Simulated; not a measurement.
# Pd2Mg2, r2SCAN: a self-consistent calculation at fixed positions

Program: an electronic-structure code (development build), plane waves with its own PAW datasets. The cell is strained, with displaced atoms. It was generated, and needn't be a real material.

## Input

Lengths are in Å, energies in eV and positions fractional. Keys for the starting density, mixing and convergence are left out.

```yaml
crystal:
  lattice:
    - [3.122047, 0.172567, -3.268481]
    - [0.130952, 3.247228, -0.041615]
    - [3.144392, 0.089338, 3.290826]
  atoms:
    - { symbol: Pd, position: [0.06419, 0.563651, 0.559483] }
    - { symbol: Pd, position: [0.420107, 0.466132, 0.984776] }
    - { symbol: Mg, position: [0.021925, 0.010207, 0.056947] }
    - { symbol: Mg, position: [0.460399, 0.065467, 0.585772] }
kpoints:
  mp_grid: { grid: [4, 6, 4], shift: [0.0, 0.5, 0.0] }
magnetization:
  spin_polarized: false
scf:
  occupations: { method: methfessel_paxton, width: 0.0132 }
  lower_state_search: "off"
hamiltonian:
  pseudopotentials: { kind: paw }
  xc: r2scan
basis:
  ecutwfc: 500
```

## Result

- Free energy: -17825.1542 eV per cell, -4456.2886 eV per atom (its zero depends on the PAW datasets)
- Energy extrapolated to zero smearing: -17825.1542 eV per cell
- Valence electrons: 56
- k-points at the start of the run: 48
- Spin: not polarised

Electrons near each atom are the smooth valence density's integral over a sphere (radii in Å: Pd 1.40, Mg 1.40). The spheres may overlap, only waves up to 11 Å⁻¹ are summed, and the values aren't ionic charges.

| Atom | Electrons |
|---|---|
| Pd 1 | 17.51 |
| Pd 2 | 17.57 |
| Mg 3 | 9.24 |
| Mg 4 | 9.52 |

Long-wave Fourier components of the smooth valence density, as its integral over the cell times exp(-iG·r), in electrons:

| h k l | d, Å | Re | Im |
|---|---|---|---|
| 0 0 1 | 4.544 | 1.61 | 8.20 |
| 1 0 0 | 4.505 | 0.81 | -16.2 |
| 1 0 -1 | 3.279 | -11.6 | 2.32 |
| 0 1 0 | 3.238 | -9.50 | -1.22 |
| 1 0 1 | 3.125 | -5.24 | -3.87 |
| 1 1 0 | 2.731 | 0.60 | 14.6 |
| 0 1 1 | 2.691 | -0.25 | -7.93 |
| 0 1 -1 | 2.587 | -0.18 | -0.38 |
| 1 -1 0 | 2.538 | 0.98 | -1.63 |
| 1 1 1 | 2.347 | 19.9 | -9.20 |
| 1 1 -1 | 2.334 | 27.7 | 4.76 |
| 1 -1 -1 | 2.275 | 25.0 | 12.3 |
| 0 0 2 | 2.272 | 22.7 | -13.8 |
| 2 0 0 | 2.253 | 21.9 | 2.32 |

This state isn't known to be the ground state.
